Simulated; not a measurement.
# Os3Gd3Ga9, a composed functional: a self-consistent calculation at fixed positions

Program: an electronic-structure code (development build), plane waves with its own PAW datasets. The cell is a known structure type with other elements put in, at an estimated volume. It was generated, and needn't be a real material.

## Input

Lengths are in Å, energies in eV and positions fractional. Keys for the starting density, mixing and convergence are left out.

```yaml
crystal:
  lattice:
    - [6.412918, 0.0, 0.0]
    - [0.0, 6.412918, 0.0]
    - [0.0, 0.0, 6.412918]
  atoms:
    - { symbol: Os, position: [0.0, 0.5, 0.5] }
    - { symbol: Os, position: [0.5, 0.0, 0.5] }
    - { symbol: Os, position: [0.5, 0.5, 0.0] }
    - { symbol: Gd, position: [0.5, 0.0, 0.0] }
    - { symbol: Gd, position: [0.0, 0.5, 0.0] }
    - { symbol: Gd, position: [0.0, 0.0, 0.5] }
    - { symbol: Ga, position: [0.0, 0.0, 0.0] }
    - { symbol: Ga, position: [0.29015, 0.29015, 0.29015] }
    - { symbol: Ga, position: [0.70985, 0.29015, 0.29015] }
    - { symbol: Ga, position: [0.70985, 0.70985, 0.29015] }
    - { symbol: Ga, position: [0.29015, 0.70985, 0.29015] }
    - { symbol: Ga, position: [0.29015, 0.70985, 0.70985] }
    - { symbol: Ga, position: [0.70985, 0.70985, 0.70985] }
    - { symbol: Ga, position: [0.70985, 0.29015, 0.70985] }
    - { symbol: Ga, position: [0.29015, 0.29015, 0.70985] }
kpoints:
  mp_grid: { grid: [3, 3, 3], shift: [0.5, 0.5, 0.5] }
magnetization:
  spin_polarized: false
scf:
  occupations: { method: fermi_dirac }
hamiltonian:
  pseudopotentials: { kind: paw }
  xc: { exchange: r2scan, correlation: pbesol }
basis:
  ecutwfc: 500
```

## Result

- Free energy: -96446.3638 eV per cell, -6429.7576 eV per atom (its zero depends on the PAW datasets)
- Energy extrapolated to zero smearing: -96446.1889 eV per cell
- Valence electrons: 219
- k-points at the start of the run: 14 (the crystal's symmetry wasn't imposed)
- Spin: not polarised

Electrons near each atom are the smooth valence density's integral over a sphere (radii in Å: Os 1.40, Gd 1.40, Ga 1.40). The spheres may overlap, only waves up to 11 Å⁻¹ are summed, and the values aren't ionic charges.

| Atom | Electrons |
|---|---|
| Os 1 | 14.92 |
| Os 2 | 14.93 |
| Os 3 | 14.92 |
| Gd 4 | 15.92 |
| Gd 5 | 15.92 |
| Gd 6 | 15.92 |
| Ga 7 | 11.90 |
| Ga 8 | 12.31 |
| Ga 9 | 12.31 |
| Ga 10 | 12.31 |
| Ga 11 | 12.31 |
| Ga 12 | 12.31 |
| Ga 13 | 12.31 |
| Ga 14 | 12.31 |
| Ga 15 | 12.31 |

Long-wave Fourier components of the smooth valence density, as its integral over the cell times exp(-iG·r), in electrons:

| h k l | d, Å | Re | Im |
|---|---|---|---|
| 0 0 1 | 6.413 | -10.2 | 0.00 |
| 0 1 0 | 6.413 | -10.2 | 0.00 |
| 1 0 0 | 6.413 | -10.2 | 0.00 |
| 0 1 1 | 4.535 | -10.1 | 0.00 |
| 0 1 -1 | 4.535 | -10.1 | 0.00 |
| 1 0 1 | 4.535 | -10.1 | 0.00 |
| 1 0 -1 | 4.535 | -10.1 | 0.00 |
| 1 1 0 | 4.535 | -10.1 | 0.00 |
| 1 -1 0 | 4.535 | -10.1 | 0.00 |
| 1 1 1 | 3.703 | 4.95 | 0.00 |
| 1 1 -1 | 3.703 | 4.95 | 0.00 |
| 1 -1 1 | 3.703 | 4.95 | 0.00 |
| 1 -1 -1 | 3.703 | 4.95 | 0.00 |
| 0 0 2 | 3.207 | 5.93 | 0.00 |

This state isn't known to be the ground state.
